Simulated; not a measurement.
# Al2Th, r2SCANh: a self-consistent calculation at fixed positions

Program: an electronic-structure code (development build), plane waves with its own PAW datasets. The cell is strained, with displaced atoms. It was generated, and needn't be a real material.

## Input

Lengths are in Å, energies in eV and positions fractional. Keys for the starting density, mixing and convergence are left out.

```yaml
crystal:
  lattice:
    - [4.199928, -0.062987, 0.005643]
    - [-2.154512, 3.839827, -0.052366]
    - [0.005352, -0.054262, 4.099759]
  atoms:
    - { symbol: Al, position: [0.315437, 0.653419, 0.500439] }
    - { symbol: Al, position: [0.633301, 0.318333, 0.487984] }
    - { symbol: Th, position: [0.982779, 0.07791, 0.981121] }
kpoints:
  mp_grid: { grid: [3, 3, 3], shift: [0, 0, 0] }
magnetization:
  spin_polarized: false
scf:
  occupations: { method: fermi_dirac }
hamiltonian:
  pseudopotentials: { kind: paw }
  xc: r2scanh
basis:
  ecutwfc: 500
```

## Result

The hybrid ran on the mesh above. Its free energy and density were then corrected to a 5×5×5 mesh, by adding the change that an r2SCAN run showed between the two meshes.

- Free energy: -14324.7913 eV per cell, -4774.9304 eV per atom (its zero depends on the PAW datasets)
- Valence electrons: 18
- k-points at the start of the run: 14
- Spin: not polarised

Electrons near each atom are the smooth valence density's integral over a sphere (radii in Å: Al 1.40, Th 1.40). The spheres may overlap, only waves up to 11 Å⁻¹ are summed, and the values aren't ionic charges.

| Atom | Electrons |
|---|---|
| Al 1 | 2.41 |
| Al 2 | 2.43 |
| Th 3 | 8.52 |

Long-wave Fourier components of the smooth valence density, as the integral over the cell of the density times exp(-iG·r), in electrons:

| h k l | d, Å | Re | Im |
|---|---|---|---|
| 0 0 1 | 4.099 | 3.64 | 0.66 |
| 0 1 0 | 3.806 | 3.82 | -2.80 |
| 1 -1 0 | 3.723 | 3.49 | 3.03 |
| 1 0 0 | 3.632 | 4.12 | 0.39 |
| 0 1 -1 | 2.826 | 3.07 | -1.78 |
| 1 -1 1 | 2.776 | 2.61 | 2.02 |
| 0 1 1 | 2.753 | 3.12 | -1.01 |
| 1 -1 -1 | 2.736 | 2.94 | 1.35 |
| 1 0 -1 | 2.733 | 3.27 | 0.02 |
| 1 0 1 | 2.704 | 3.12 | 0.70 |
| 1 -2 0 | 2.200 | 0.57 | 1.39 |
| 1 1 0 | 2.144 | 1.10 | -0.58 |
| 2 -1 0 | 2.099 | 0.73 | 0.78 |
| 0 0 2 | 2.049 | 0.85 | 0.25 |

This state isn't known to be the ground state.
